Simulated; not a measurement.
# CH4, r2SCAN: a self-consistent calculation at fixed positions

Program: an electronic-structure code (development build), plane waves with its own PAW datasets. The system is an isolated atom, molecule or cluster in a periodic box.

## Input

Lengths are in Å, energies in eV and positions fractional. Keys for the starting density, mixing and convergence are left out.

```yaml
crystal:
  lattice:
    - [8.785843, 0.0, 0.0]
    - [0.0, 8.904499, 0.0]
    - [0.0, 0.0, 8.91144]
  atoms:
    - { symbol: C, position: [0.497710507, 0.5144237, 0.520933318] }
    - { symbol: H, position: [0.449242235, 0.407172544, 0.525795192] }
    - { symbol: H, position: [0.412671561, 0.592827456, 0.553932271] }
    - { symbol: H, position: [0.536825002, 0.541011841, 0.40685542] }
    - { symbol: H, position: [0.587328439, 0.519286401, 0.59314458] }
kpoints:
  mp_grid: { grid: [1, 1, 1], shift: [0.0, 0.0, 0.0] }
magnetization:
  spin_polarized: false
scf:
  occupations: { method: fixed }
  lower_state_search: "off"
hamiltonian:
  pseudopotentials: { kind: paw }
  xc: r2scan
basis:
  ecutwfc: 500
```

## Result

- Free energy: -316.5556 eV per cell, -63.3111 eV per atom (its zero depends on the PAW datasets)
- Valence electrons: 8
- k-points at the start of the run: 1
- Spin: not polarised

Electrons near each atom are the smooth valence density's integral over a sphere (radii in Å: C 1.06, H 0.66). The spheres may overlap, only waves up to 11 Å⁻¹ are summed, and the values aren't ionic charges.

| Atom | Electrons |
|---|---|
| C 1 | 4.76 |
| H 2 | 0.93 |
| H 3 | 0.91 |
| H 4 | 0.86 |
| H 5 | 0.97 |

Long-wave Fourier components of the smooth valence density, as its integral over the cell times exp(-iG·r), in electrons:

| h k l | d, Å | Re | Im |
|---|---|---|---|
| 0 0 1 | 8.911 | -7.18 | 0.96 |
| 0 1 0 | 8.905 | -7.22 | 0.70 |
| 1 0 0 | 8.786 | -7.23 | -0.13 |
| 0 1 1 | 6.299 | 6.41 | -1.44 |
| 0 1 -1 | 6.299 | 6.54 | 0.26 |
| 1 0 1 | 6.256 | 6.56 | -0.61 |
| 1 0 -1 | 6.256 | 6.44 | 1.00 |
| 1 1 0 | 6.254 | 6.54 | -0.57 |
| 1 -1 0 | 6.254 | 6.54 | 0.62 |
| 1 1 1 | 5.119 | -5.87 | 1.17 |
| 1 1 -1 | 5.119 | -5.90 | -0.36 |
| 1 -1 1 | 5.119 | -5.94 | 0.07 |
| 1 -1 -1 | 5.119 | -5.81 | -1.26 |
| 0 0 2 | 4.456 | 5.17 | -1.58 |

This state isn't known to be the ground state.
